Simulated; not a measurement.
# Si8Se8Zr8S, r2SCAN: a self-consistent calculation at fixed positions

Program: an electronic-structure code (development build), plane waves with its own PAW datasets. The cell is a crystal's, with a point defect. It was generated, and needn't be a real material.

## Input

Lengths are in Å, energies in eV and positions fractional. Keys for the starting density, mixing and convergence are left out.

```yaml
crystal:
  lattice:
    - [7.064059, -0.042732, -0.060797]
    - [-0.042732, 7.548737, 0.118428]
    - [3.461905, 0.115232, 7.973038]
  atoms:
    - { symbol: Si, position: [0.000592, 0.000709, 0.002522] }
    - { symbol: Si, position: [0.992316, 0.500965, 0.99829] }
    - { symbol: Si, position: [0.49412, 0.001156, 0.99882] }
    - { symbol: Si, position: [0.497618, 0.500228, 0.999402] }
    - { symbol: Si, position: [0.247868, 0.250833, 0.998629] }
    - { symbol: Si, position: [0.252906, 0.747685, 0.9984] }
    - { symbol: Si, position: [0.753458, 0.247027, 0.004913] }
    - { symbol: Si, position: [0.752795, 0.754224, 0.001747] }
    - { symbol: Se, position: [0.436933, 0.005911, 0.623025] }
    - { symbol: Se, position: [0.439054, 0.498694, 0.621802] }
    - { symbol: Se, position: [0.939246, 0.002805, 0.620862] }
    - { symbol: Se, position: [0.940828, 0.502346, 0.62] }
    - { symbol: Se, position: [0.311848, 0.252038, 0.376826] }
    - { symbol: Se, position: [0.3095, 0.74785, 0.377176] }
    - { symbol: Se, position: [0.810685, 0.249772, 0.378437] }
    - { symbol: Se, position: [0.815757, 0.750871, 0.374785] }
    - { symbol: Zr, position: [0.124408, 0.000793, 0.256364] }
    - { symbol: Zr, position: [0.119702, 0.502684, 0.25649] }
    - { symbol: Zr, position: [0.618245, 0.997072, 0.257347] }
    - { symbol: Zr, position: [0.623066, 0.501903, 0.255123] }
    - { symbol: Zr, position: [0.123846, 0.249537, 0.744126] }
    - { symbol: Zr, position: [0.129436, 0.742885, 0.744449] }
    - { symbol: Zr, position: [0.629146, 0.247336, 0.743134] }
    - { symbol: Zr, position: [0.628704, 0.746846, 0.739603] }
    - { symbol: S, position: [0.930062, 0.763001, 0.101833] }
kpoints:
  mp_grid: { grid: [3, 3, 3], shift: [0.5, 0.0, 0.0] }
magnetization:
  spin_polarized: false
scf:
  occupations: { method: fermi_dirac }
  lower_state_search: "off"
hamiltonian:
  pseudopotentials: { kind: paw }
  xc: r2scan
basis:
  ecutwfc: 500
```

## Result

- Free energy: -83420.6392 eV per cell, -3336.8256 eV per atom (its zero depends on the PAW datasets)
- Energy extrapolated to zero smearing: -83420.5247 eV per cell
- Valence electrons: 262
- k-points at the start of the run: 14
- Spin: not polarised

Electrons near each atom are the smooth valence density's integral over a sphere (radii in Å: Si 1.40, Se 1.40, Zr 1.40, S 1.32). The spheres may overlap, only waves up to 11 Å⁻¹ are summed, and the values aren't ionic charges.

| Atom | Electrons |
|---|---|
| Si 1 | 4.25 |
| Si 2 | 3.94 |
| Si 3 | 3.60 |
| Si 4 | 3.58 |
| Si 5 | 3.61 |
| Si 6 | 4.00 |
| Si 7 | 3.60 |
| Si 8 | 4.58 |
| Se 9 | 15.28 |
| Se 10 | 15.29 |
| Se 11 | 15.28 |
| Se 12 | 15.30 |
| Se 13 | 15.27 |
| Se 14 | 15.30 |
| Se 15 | 15.27 |
| Se 16 | 15.55 |
| Zr 17 | 10.17 |
| Zr 18 | 10.15 |
| Zr 19 | 10.16 |
| Zr 20 | 10.17 |
| Zr 21 | 10.14 |
| Zr 22 | 10.14 |
| Zr 23 | 10.11 |
| Zr 24 | 10.11 |
| S 25 | 6.92 |

Long-wave Fourier components of the smooth valence density, as the integral over the cell of the density times exp(-iG·r), in electrons:

| h k l | d, Å | Re | Im |
|---|---|---|---|
| 0 0 1 | 7.999 | -58.7 | -3.66 |
| 0 1 0 | 7.545 | -0.27 | 4.77 |
| 1 0 0 | 6.503 | 5.20 | 1.57 |
| 1 0 1 | 6.421 | 4.64 | -1.05 |
| 0 1 1 | 5.580 | 4.33 | 3.79 |
| 0 1 -1 | 5.402 | -3.12 | 4.52 |
| 1 -1 0 | 4.984 | 1.56 | -4.21 |
| 1 1 1 | 4.897 | 0.96 | 3.23 |
| 1 -1 1 | 4.883 | -0.98 | -4.28 |
| 1 1 0 | 4.869 | -1.71 | 4.89 |
| 1 0 -1 | 4.291 | 1.57 | 3.72 |
| 1 0 2 | 4.221 | 3.80 | -2.16 |
| 0 0 2 | 4.000 | -41.5 | -4.00 |
| 1 -1 -1 | 3.784 | 3.70 | -1.03 |

This state isn't known to be the ground state.
